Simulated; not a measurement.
# Ni3Sn, LDA: a self-consistent calculation at fixed positions

Program: an electronic-structure code (development build), plane waves with its own PAW datasets. The cell matches entry 9014006 of the Crystallography Open Database, at 0.962 times its volume per atom.

## Input

Lengths are in Å, energies in eV and positions fractional. Keys for the starting density, mixing and convergence are left out.

```yaml
crystal:
  lattice:
    - [3.68949797, 0.0, 0.0]
    - [0.0, 3.68949797, 0.0]
    - [0.0, 0.0, 3.68949797]
  atoms:
    - { symbol: Ni, position: [0.0, 0.5, 0.5], spin: 2, spin_axis: [0.44721, 0.0, 0.89443] }
    - { symbol: Ni, position: [0.5, 0.0, 0.5], spin: 2, spin_axis: [0.44721, 0.0, -0.89443] }
    - { symbol: Ni, position: [0.5, 0.5, 0.0], spin: 2, spin_axis: [0.44721, 0.0, 0.89443] }
    - { symbol: Sn, position: [0.0, 0.0, 0.0] }
kpoints:
  mp_grid: { grid: [5, 5, 5], shift: [0.5, 0.5, 0.5] }
magnetization:
  noncollinear: true
  spin_orbit: false
scf:
  occupations: { method: gaussian, width: 0.0559 }
hamiltonian:
  pseudopotentials: { kind: paw }
  xc: lda
basis:
  ecutwfc: 420
```

## Result

- Free energy: -23200.5139 eV per cell, -5800.1285 eV per atom (its zero depends on the PAW datasets)
- Energy extrapolated to zero smearing: -23200.5126 eV per cell
- Valence electrons: 68
- k-points at the start of the run: 18
- Spin: spinor wavefunctions, with every site's spin moment under 0.01 μB

Electrons near each atom are the smooth valence density's integral over a sphere (radii in Å: Ni 1.38, Sn 1.40). The spheres may overlap, only waves up to 11 Å⁻¹ are summed, and the values aren't ionic charges.

| Atom | Electrons |
|---|---|
| Ni 1 | 17.90 |
| Ni 2 | 17.90 |
| Ni 3 | 17.90 |
| Sn 4 | 12.68 |

Long-wave Fourier components of the smooth valence density, as its integral over the cell times exp(-iG·r), in electrons:

| h k l | d, Å | Re | Im |
|---|---|---|---|
| 0 0 1 | 3.689 | -5.36 | 0.00 |
| 0 1 0 | 3.689 | -5.36 | 0.00 |
| 1 0 0 | 3.689 | -5.36 | 0.00 |
| 0 1 1 | 2.609 | -5.48 | 0.00 |
| 0 1 -1 | 2.609 | -5.48 | 0.00 |
| 1 0 1 | 2.609 | -5.48 | 0.00 |
| 1 0 -1 | 2.609 | -5.48 | 0.00 |
| 1 1 0 | 2.609 | -5.48 | 0.00 |
| 1 -1 0 | 2.609 | -5.48 | 0.00 |
| 1 1 1 | 2.130 | 38.6 | 0.00 |
| 1 1 -1 | 2.130 | 38.6 | 0.00 |
| 1 -1 1 | 2.130 | 38.6 | 0.00 |
| 1 -1 -1 | 2.130 | 38.6 | 0.00 |
| 0 0 2 | 1.845 | 33.8 | 0.00 |

This state isn't known to be the ground state.
